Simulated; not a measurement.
# Rb2F6Ge, r2SCAN0: a self-consistent calculation at fixed positions

Program: an electronic-structure code (development build), plane waves with its own PAW datasets. The cell is strained, with displaced atoms. It was generated, and needn't be a real material.

## Input

Lengths are in Å, energies in eV and positions fractional. Keys for the starting density, mixing and convergence are left out.

```yaml
crystal:
  lattice:
    - [5.858982, -0.235297, 0.008745]
    - [-3.133264, 5.136069, -0.08325]
    - [0.007198, -0.074961, 4.902431]
  atoms:
    - { symbol: Rb, position: [0.332199, 0.681948, 0.71935] }
    - { symbol: Rb, position: [0.665651, 0.32257, 0.338746] }
    - { symbol: F, position: [0.153431, 0.866149, 0.19659] }
    - { symbol: F, position: [0.168143, 0.294268, 0.26754] }
    - { symbol: F, position: [0.72769, 0.842427, 0.213605] }
    - { symbol: F, position: [0.84787, 0.166321, 0.795597] }
    - { symbol: F, position: [0.274391, 0.116544, 0.811428] }
    - { symbol: F, position: [0.855652, 0.725567, 0.753926] }
    - { symbol: Ge, position: [0.007319, 0.01573, 0.974002] }
kpoints:
  mp_grid: { grid: [2, 2, 2], shift: [0, 0, 0] }
magnetization:
  spin_polarized: false
scf:
  occupations: { method: fermi_dirac, width: 0.0277 }
hamiltonian:
  pseudopotentials: { kind: paw }
  xc: r2scan0
basis:
  ecutwfc: 500
```

## Result

The hybrid ran on the mesh above. Its free energy and density were then corrected to a 4×4×4 mesh, by adding the change that an r2SCAN run showed between the two meshes.

- Free energy: -15721.3495 eV per cell, -1746.8166 eV per atom (its zero depends on the PAW datasets)
- Valence electrons: 74
- k-points at the start of the run: 8
- Spin: not polarised

Electrons near each atom are the smooth valence density's integral over a sphere (radii in Å: Rb 1.40, F 0.96, Ge 1.40). The spheres may overlap, only waves up to 11 Å⁻¹ are summed, and the values aren't ionic charges.

| Atom | Electrons |
|---|---|
| Rb 1 | 7.47 |
| Rb 2 | 7.45 |
| F 3 | 6.78 |
| F 4 | 6.75 |
| F 5 | 6.78 |
| F 6 | 6.77 |
| F 7 | 6.98 |
| F 8 | 6.82 |
| Ge 9 | 15.67 |

Long-wave Fourier components of the smooth valence density, as its integral over the cell times exp(-iG·r), in electrons:

| h k l | d, Å | Re | Im |
|---|---|---|---|
| 1 -1 0 | 5.234 | 17.5 | -1.25 |
| 0 1 0 | 5.004 | 19.2 | -0.48 |
| 0 0 1 | 4.901 | 14.0 | 2.34 |
| 1 0 0 | 4.879 | 17.8 | -1.14 |
| 1 -1 1 | 3.608 | 11.4 | -1.38 |
| 0 1 -1 | 3.557 | 18.4 | -1.18 |
| 1 -1 -1 | 3.547 | 14.0 | 1.42 |
| 1 0 -1 | 3.482 | 13.0 | -4.48 |
| 0 1 1 | 3.449 | 14.1 | 3.12 |
| 1 0 1 | 3.433 | 12.8 | -0.16 |
| 1 -2 0 | 3.003 | 8.35 | -3.79 |
| 2 -1 0 | 2.922 | 8.41 | -0.35 |
| 1 1 0 | 2.802 | 8.39 | -2.23 |
| 2 -2 0 | 2.617 | -3.41 | -0.39 |

This state isn't known to be the ground state.
